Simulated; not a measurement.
# Pb2, a composed functional: a self-consistent calculation at fixed positions

Program: an electronic-structure code (development build), plane waves with its own PAW datasets. The cell is a known structure type with other elements put in, at an estimated volume. It was generated, and needn't be a real material.

## Input

Lengths are in Å, energies in eV and positions fractional. Keys for the starting density, mixing and convergence are left out.

```yaml
crystal:
  lattice:
    - [3.573014, 0.0, 0.0]
    - [-1.786507, 3.094324, 0.0]
    - [0.0, 0.0, 5.599803]
  atoms:
    - { symbol: Pb, position: [0.33333, 0.66667, 0.25] }
    - { symbol: Pb, position: [0.66666, 0.33333, 0.75] }
kpoints:
  mp_grid: { grid: [4, 4, 2], shift: [0, 0, 0] }
magnetization:
  spin_polarized: false
scf:
  occupations: { method: fermi_dirac }
hamiltonian:
  pseudopotentials: { kind: paw }
  xc: { preset: r2scan0, exx: 0.339 }
basis:
  ecutwfc: 500
```

## Result

The hybrid ran on the mesh above. Its free energy and density were then corrected to a 6×6×3 mesh, by adding the change that an r2SCAN run showed between the two meshes.

- Free energy: -23834.5034 eV per cell, -11917.2517 eV per atom (its zero depends on the PAW datasets)
- Valence electrons: 28
- k-points at the start of the run: 8
- Spin: not polarised

Electrons near each atom are the smooth valence density's integral over a sphere (radii in Å: Pb 1.40). The spheres may overlap, only waves up to 11 Å⁻¹ are summed, and the values aren't ionic charges.

| Atom | Electrons |
|---|---|
| Pb 1 | 11.92 |
| Pb 2 | 11.92 |

Long-wave Fourier components of the smooth valence density, as its integral over the cell times exp(-iG·r), in electrons:

| h k l | d, Å | Re | Im |
|---|---|---|---|
| 0 1 0 | 3.094 | -7.70 | 0.00 |
| 1 0 0 | 3.094 | -7.70 | 0.00 |
| 1 -1 0 | 3.094 | -7.70 | 0.00 |
| 0 0 2 | 2.800 | -13.8 | 0.00 |
| 0 1 1 | 2.708 | 11.5 | 0.00 |
| 0 1 -1 | 2.708 | -11.5 | 0.00 |
| 1 0 1 | 2.708 | -11.5 | 0.00 |
| 1 0 -1 | 2.708 | 11.5 | 0.00 |
| 1 -1 1 | 2.708 | 11.5 | 0.00 |
| 1 -1 -1 | 2.708 | -11.5 | 0.00 |
| 0 1 2 | 2.076 | 4.58 | 0.00 |
| 0 1 -2 | 2.076 | 4.58 | 0.00 |
| 1 0 2 | 2.076 | 4.58 | 0.00 |
| 1 0 -2 | 2.076 | 4.58 | 0.00 |

This state isn't known to be the ground state.
